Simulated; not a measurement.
# Li2S2H3Ca3B, a composed functional: a self-consistent calculation at fixed positions

Program: an electronic-structure code (development build), plane waves with its own PAW datasets. The cell is a stack of two films. It was generated, and needn't be a real material.

## Input

Lengths are in Å, energies in eV and positions fractional. Keys for the starting density, mixing and convergence are left out.

```yaml
crystal:
  lattice:
    - [4.291609, 0.003183, 0.011456]
    - [-0.004013, -5.438231, -0.017363]
    - [0.024615, 0.029588, 9.074057]
  atoms:
    - { symbol: Li, position: [0.35722, 0.636898, 0.352699] }
    - { symbol: Li, position: [0.364571, 0.133118, 0.337022] }
    - { symbol: S, position: [0.844621, 0.874433, 0.330366] }
    - { symbol: S, position: [0.353379, 0.433684, 0.124507] }
    - { symbol: H, position: [0.010331, 0.381105, 0.107098] }
    - { symbol: H, position: [0.865057, 0.891412, 0.18293] }
    - { symbol: Ca, position: [0.987411, 0.546697, 0.833727] }
    - { symbol: Ca, position: [0.5144, 0.003587, 0.855355] }
    - { symbol: Ca, position: [0.983363, 0.029223, 0.621361] }
    - { symbol: B, position: [0.509551, 0.49937, 0.620802] }
    - { symbol: H, position: [0.989334, 0.013969, 0.852638] }
kpoints:
  mp_grid: { grid: [4, 4, 2], shift: [0.0, 0.0, 0.0] }
magnetization:
  spin_polarized: false
scf:
  occupations: { method: fermi_dirac }
  lower_state_search: "off"
hamiltonian:
  pseudopotentials: { kind: paw }
  xc: { exchange: rpw86, correlation: lyp }
basis:
  ecutwfc: 420
```

## Result

- Free energy: -7966.2512 eV per cell, -724.2047 eV per atom (its zero depends on the PAW datasets)
- Energy extrapolated to zero smearing: -7966.1960 eV per cell
- Valence electrons: 54
- k-points at the start of the run: 20
- Spin: not polarised

Electrons near each atom are the smooth valence density's integral over a sphere (radii in Å: Li 1.40, S 1.32, H 0.66, Ca 1.40, B 1.15). The spheres may overlap, only waves up to 11 Å⁻¹ are summed, and the values aren't ionic charges.

| Atom | Electrons |
|---|---|
| Li 1 | 2.81 |
| Li 2 | 2.63 |
| S 3 | 5.55 |
| S 4 | 5.35 |
| H 5 | 0.66 |
| H 6 | 0.77 |
| Ca 7 | 8.49 |
| Ca 8 | 8.56 |
| Ca 9 | 8.53 |
| B 10 | 2.21 |
| H 11 | 0.73 |

Long-wave Fourier components of the smooth valence density, as its integral over the cell times exp(-iG·r), in electrons:

| h k l | d, Å | Re | Im |
|---|---|---|---|
| 0 0 1 | 9.074 | 1.31 | 9.55 |
| 0 1 0 | 5.438 | 5.48 | 1.95 |
| 0 1 -1 | 4.678 | -7.20 | -5.00 |
| 0 1 1 | 4.651 | -5.60 | 2.51 |
| 0 0 2 | 4.537 | -9.77 | 6.90 |
| 1 0 0 | 4.292 | 4.03 | -0.59 |
| 1 0 1 | 3.888 | -7.10 | 3.94 |
| 1 0 -1 | 3.872 | -0.80 | -7.11 |
| 0 1 -2 | 3.495 | 5.52 | -4.72 |
| 0 1 2 | 3.473 | -6.82 | -0.06 |
| 1 -1 0 | 3.371 | 2.53 | 2.73 |
| 1 1 0 | 3.366 | -3.74 | 7.99 |
| 1 -1 1 | 3.169 | -8.34 | -9.12 |
| 1 1 1 | 3.156 | -7.29 | -1.41 |

This state isn't known to be the ground state.
